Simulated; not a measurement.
# Ho2Co4, PBE +U: a self-consistent calculation at fixed positions

Program: an electronic-structure code (development build), plane waves with its own PAW datasets. The cell is a known structure type with other elements put in, at an estimated volume. It was generated, and needn't be a real material.

## Input

Lengths are in Å, energies in eV and positions fractional. Keys for the starting density, mixing and convergence are left out.

```yaml
crystal:
  lattice:
    - [0.0, 3.64900485, 3.64900485]
    - [3.64900485, 0.0, 3.64900485]
    - [3.64900485, 3.64900485, 0.0]
  atoms:
    - { symbol: Ho, position: [0.0, 0.0, 0.0], spin: 4.0 }
    - { symbol: Ho, position: [0.25, 0.25, 0.25], spin: 4.0 }
    - { symbol: Co, position: [0.625, 0.625, 0.625], spin: 3.0 }
    - { symbol: Co, position: [0.125, 0.625, 0.625], spin: 3.0 }
    - { symbol: Co, position: [0.625, 0.625, 0.125], spin: 3.0 }
    - { symbol: Co, position: [0.625, 0.125, 0.625], spin: 3.0 }
kpoints:
  mp_grid: { grid: [4, 4, 4], shift: [0.0, 0.0, 0.0] }
magnetization:
  spin_polarized: true
scf:
  occupations: { method: fermi_dirac }
hamiltonian:
  pseudopotentials: { kind: paw }
  xc: pbe
  hubbard:
    projectors: all-electron-ortho-atomic
    sites: [{ species: Ho, l: f, u_eff: 2.95 }]
basis:
  ecutwfc: 420
```

## Result

- Free energy: -43143.4008 eV per cell, -7190.5668 eV per atom (its zero depends on the PAW datasets)
- Energy extrapolated to zero smearing: -43143.2657 eV per cell
- Valence electrons: 110
- k-points at the start of the run: 36 (the crystal's symmetry wasn't imposed)
- Spin: collinear
- Total spin moment of the cell: about 4.0 μB

Electrons near each atom are the smooth valence density's integral over a sphere (radii in Å: Ho 1.40, Co 1.39). The spheres may overlap, only waves up to 11 Å⁻¹ are summed, and the values aren't ionic charges. The spin moments are the program's own, from other spheres that don't overlap.

| Atom | Electrons | Spin moment, μB |
|---|---|---|
| Ho 1 | 18.95 | 4.17 |
| Ho 2 | 18.95 | 4.17 |
| Co 3 | 16.66 | -1.29 |
| Co 4 | 16.66 | -1.29 |
| Co 5 | 16.66 | -1.29 |
| Co 6 | 16.66 | -1.28 |

Long-wave Fourier components of the smooth valence density, as its integral over the cell times exp(-iG·r), in electrons:

| h k l | d, Å | Re | Im |
|---|---|---|---|
| 0 0 1 | 4.213 | -4.20 | 4.20 |
| 0 1 0 | 4.213 | -4.20 | 4.20 |
| 1 0 0 | 4.213 | -4.20 | 4.20 |
| 1 1 1 | 4.213 | -4.20 | -4.20 |
| 0 1 -1 | 2.580 | 23.8 | 0.00 |
| 1 0 -1 | 2.580 | 23.8 | 0.00 |
| 1 1 2 | 2.580 | 23.8 | 0.00 |
| 1 2 1 | 2.580 | 23.8 | 0.00 |
| 1 -1 0 | 2.580 | 23.8 | 0.00 |
| 2 1 1 | 2.580 | 23.8 | 0.00 |
| 0 1 2 | 2.200 | 24.9 | 24.9 |
| 0 2 1 | 2.200 | 24.9 | 24.9 |
| 1 0 2 | 2.200 | 24.9 | 24.9 |
| 1 1 -1 | 2.200 | 24.9 | -24.9 |

This state isn't known to be the ground state. An open f shell has many self-consistent states, and a run often ends in a higher one.
